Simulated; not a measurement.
# Cu2F4, r2SCAN +U: a self-consistent calculation at fixed positions

Program: an electronic-structure code (development build), plane waves with its own PAW datasets. The cell is a known structure type with other elements put in, at an estimated volume. It was generated, and needn't be a real material.

## Input

Lengths are in Å, energies in eV and positions fractional. Keys for the starting density, mixing and convergence are left out.

```yaml
crystal:
  lattice:
    - [4.90701699, 0.0, 0.0]
    - [0.0, 4.90701699, 0.0]
    - [0.0, 0.0, 3.3506231]
  atoms:
    - { symbol: Cu, position: [0.0, 0.0, 0.0], spin: 1.0 }
    - { symbol: Cu, position: [0.5, 0.5, 0.5], spin: -1.0 }
    - { symbol: F, position: [0.302, 0.302, 0.0], spin: 0.0 }
    - { symbol: F, position: [0.198, 0.802, 0.5], spin: 0.0 }
    - { symbol: F, position: [0.698, 0.698, 0.0], spin: 0.0 }
    - { symbol: F, position: [0.802, 0.198, 0.5], spin: 0.0 }
kpoints:
  mp_grid: { grid: [4, 4, 5], shift: [0.0, 0.0, 0.5] }
magnetization:
  spin_polarized: true
scf:
  occupations: { method: fermi_dirac }
hamiltonian:
  pseudopotentials: { kind: paw }
  xc: r2scan
  hubbard:
    projectors: all-electron-ortho-atomic
    sites: [{ species: Cu, l: d, u_eff: 6.23 }]
basis:
  ecutwfc: 500
```

## Result

- Free energy: -16498.5679 eV per cell, -2749.7613 eV per atom (its zero depends on the PAW datasets)
- Energy extrapolated to zero smearing: -16498.5679 eV per cell
- Valence electrons: 66
- k-points at the start of the run: 21
- Spin: collinear
- Total spin moment of the cell: about 0.0 μB

Electrons near each atom are the smooth valence density's integral over a sphere (radii in Å: Cu 1.40, F 0.96). The spheres may overlap, only waves up to 11 Å⁻¹ are summed, and the values aren't ionic charges. The spin moments are the program's own, from other spheres that don't overlap.

| Atom | Electrons | Spin moment, μB |
|---|---|---|
| Cu 1 | 17.96 | 0.89 |
| Cu 2 | 17.96 | -0.89 |
| F 3 | 6.72 | 0.02 |
| F 4 | 6.72 | -0.02 |
| F 5 | 6.72 | 0.02 |
| F 6 | 6.72 | -0.02 |

Long-wave Fourier components of the smooth valence density, as its integral over the cell times exp(-iG·r), in electrons:

| h k l | d, Å | Re | Im |
|---|---|---|---|
| 1 1 0 | 3.470 | 32.5 | 0.00 |
| 1 -1 0 | 3.470 | 32.5 | 0.00 |
| 0 1 1 | 2.767 | 20.8 | 0.00 |
| 0 1 -1 | 2.767 | 20.8 | 0.00 |
| 1 0 1 | 2.767 | 20.8 | 0.00 |
| 1 0 -1 | 2.767 | 20.8 | 0.00 |
| 0 2 0 | 2.454 | 10.7 | 0.00 |
| 2 0 0 | 2.454 | 10.7 | 0.00 |
| 1 1 1 | 2.410 | -17.0 | 0.00 |
| 1 1 -1 | 2.410 | -17.0 | 0.00 |
| 1 -1 1 | 2.410 | 17.0 | 0.00 |
| 1 -1 -1 | 2.410 | 17.0 | 0.00 |
| 1 2 0 | 2.195 | 10.2 | 0.00 |
| 1 -2 0 | 2.195 | -10.2 | 0.00 |

This state isn't known to be the ground state.
